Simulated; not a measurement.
# Rh4Th2, PBE: a self-consistent calculation at fixed positions

Program: an electronic-structure code (development build), plane waves with its own PAW datasets. The cell is a known structure type with other elements put in, at an estimated volume. It was generated, and needn't be a real material.

## Input

Lengths are in Å, energies in eV and positions fractional. Keys for the starting density, mixing and convergence are left out.

```yaml
crystal:
  lattice:
    - [0.0, 3.832054, 3.832054]
    - [3.832054, 0.0, 3.832054]
    - [3.832054, 3.832054, 0.0]
  atoms:
    - { symbol: Rh, position: [0.625, 0.625, 0.625] }
    - { symbol: Rh, position: [0.125, 0.625, 0.625] }
    - { symbol: Rh, position: [0.625, 0.625, 0.125] }
    - { symbol: Rh, position: [0.625, 0.125, 0.625] }
    - { symbol: Th, position: [0.0, 0.0, 0.0] }
    - { symbol: Th, position: [0.25, 0.25, 0.25] }
kpoints:
  mp_grid: { grid: [4, 4, 4], shift: [0.0, 0.0, 0.0] }
magnetization:
  spin_polarized: false
scf:
  occupations: { method: fermi_dirac, width: 0.0581 }
  lower_state_search: "off"
hamiltonian:
  pseudopotentials: { kind: paw }
  xc: pbe
basis:
  ecutwfc: 420
```

## Result

- Free energy: -52083.4121 eV per cell, -8680.5687 eV per atom (its zero depends on the PAW datasets)
- Energy extrapolated to zero smearing: -52083.3786 eV per cell
- Valence electrons: 92
- k-points at the start of the run: 8
- Spin: not polarised

Electrons near each atom are the smooth valence density's integral over a sphere (radii in Å: Rh 1.40, Th 1.40). The spheres may overlap, only waves up to 11 Å⁻¹ are summed, and the values aren't ionic charges.

| Atom | Electrons |
|---|---|
| Rh 1 | 16.38 |
| Rh 2 | 16.38 |
| Rh 3 | 16.38 |
| Rh 4 | 16.38 |
| Th 5 | 8.67 |
| Th 6 | 8.67 |

Long-wave Fourier components of the smooth valence density, as the integral over the cell of the density times exp(-iG·r), in electrons:

| h k l | d, Å | Re | Im |
|---|---|---|---|
| 0 1 0 | 4.425 | -12.4 | 12.4 |
| 1 0 0 | 4.425 | -12.4 | 12.4 |
| 1 1 1 | 4.425 | -12.4 | -12.4 |
| 0 0 1 | 4.425 | -12.4 | 12.4 |
| 1 1 2 | 2.710 | 5.93 | 0.00 |
| 1 -1 0 | 2.710 | 5.93 | 0.00 |
| 0 1 -1 | 2.710 | 5.93 | 0.00 |
| 1 0 -1 | 2.710 | 5.93 | 0.00 |
| 1 2 1 | 2.710 | 5.93 | 0.00 |
| 2 1 1 | 2.710 | 5.93 | 0.00 |
| 0 2 1 | 2.311 | 13.5 | 13.5 |
| 1 2 2 | 2.311 | 13.5 | -13.5 |
| 1 -1 1 | 2.311 | 13.5 | -13.5 |
| 1 -1 -1 | 2.311 | 13.5 | 13.5 |

This state isn't known to be the ground state.
